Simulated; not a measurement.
# RhAl2LiH2Si4, r2SCAN: a self-consistent calculation at fixed positions

Program: an electronic-structure code (development build), plane waves with its own PAW datasets. The cell is a stack of two films. It was generated, and needn't be a real material.

## Input

Lengths are in Å, energies in eV and positions fractional. Keys for the starting density, mixing and convergence are left out.

```yaml
crystal:
  lattice:
    - [3.83789, 0.021364, -0.005414]
    - [1.900441, -3.324513, 0.009819]
    - [-0.014805, -0.039556, 10.419689]
  atoms:
    - { symbol: Rh, position: [0.965372, 0.45589, 0.362188] }
    - { symbol: Al, position: [0.657232, 0.110392, 0.247947] }
    - { symbol: Al, position: [0.00495, 0.391806, 0.081057] }
    - { symbol: Li, position: [0.283042, 0.831483, 0.14365] }
    - { symbol: H, position: [0.119875, 0.597158, 0.650838] }
    - { symbol: H, position: [0.155772, 0.527418, 0.907271] }
    - { symbol: Si, position: [0.423053, 0.92568, 0.511838] }
    - { symbol: Si, position: [0.489345, 0.877209, 0.793226] }
    - { symbol: Si, position: [0.755321, 0.261208, 0.506763] }
    - { symbol: Si, position: [0.83336, 0.245801, 0.791737] }
kpoints:
  mp_grid: { grid: [5, 5, 2], shift: [0.0, 0.5, 0.0] }
magnetization:
  spin_polarized: false
scf:
  occupations: { method: fermi_dirac }
  lower_state_search: "off"
hamiltonian:
  pseudopotentials: { kind: paw }
  xc: r2scan
basis:
  ecutwfc: 500
```

## Result

- Free energy: -10282.2185 eV per cell, -1028.2219 eV per atom (its zero depends on the PAW datasets)
- Energy extrapolated to zero smearing: -10282.1648 eV per cell
- Valence electrons: 44
- k-points at the start of the run: 26
- Spin: not polarised

Electrons near each atom are the smooth valence density's integral over a sphere (radii in Å: Rh 1.40, Al 1.40, Li 1.40, H 0.66, Si 1.40). The spheres may overlap, only waves up to 11 Å⁻¹ are summed, and the values aren't ionic charges.

| Atom | Electrons |
|---|---|
| Rh 1 | 16.85 |
| Al 2 | 2.40 |
| Al 3 | 2.07 |
| Li 4 | 3.44 |
| H 5 | 0.53 |
| H 6 | 0.56 |
| Si 7 | 3.92 |
| Si 8 | 3.65 |
| Si 9 | 4.52 |
| Si 10 | 3.67 |

Long-wave Fourier components of the smooth valence density, as its integral over the cell times exp(-iG·r), in electrons:

| h k l | d, Å | Re | Im |
|---|---|---|---|
| 0 0 1 | 10.419 | -11.5 | -9.87 |
| 0 0 2 | 5.210 | -2.98 | 12.3 |
| 0 0 3 | 3.473 | 3.71 | -7.72 |
| 1 0 0 | 3.342 | 10.4 | 2.01 |
| 0 1 0 | 3.335 | -9.31 | -3.14 |
| 1 1 0 | 3.311 | -8.76 | -8.09 |
| 1 0 -1 | 3.188 | -6.62 | 4.63 |
| 0 1 1 | 3.183 | 4.50 | 10.5 |
| 1 0 1 | 3.177 | -5.24 | -11.5 |
| 0 1 -1 | 3.169 | 7.95 | -4.12 |
| 1 1 1 | 3.156 | 2.17 | 9.83 |
| 1 1 -1 | 3.154 | 10.4 | -3.16 |
| 1 0 -2 | 2.821 | 2.67 | -10.1 |
| 0 1 2 | 2.818 | 5.53 | -10.4 |

This state isn't known to be the ground state.
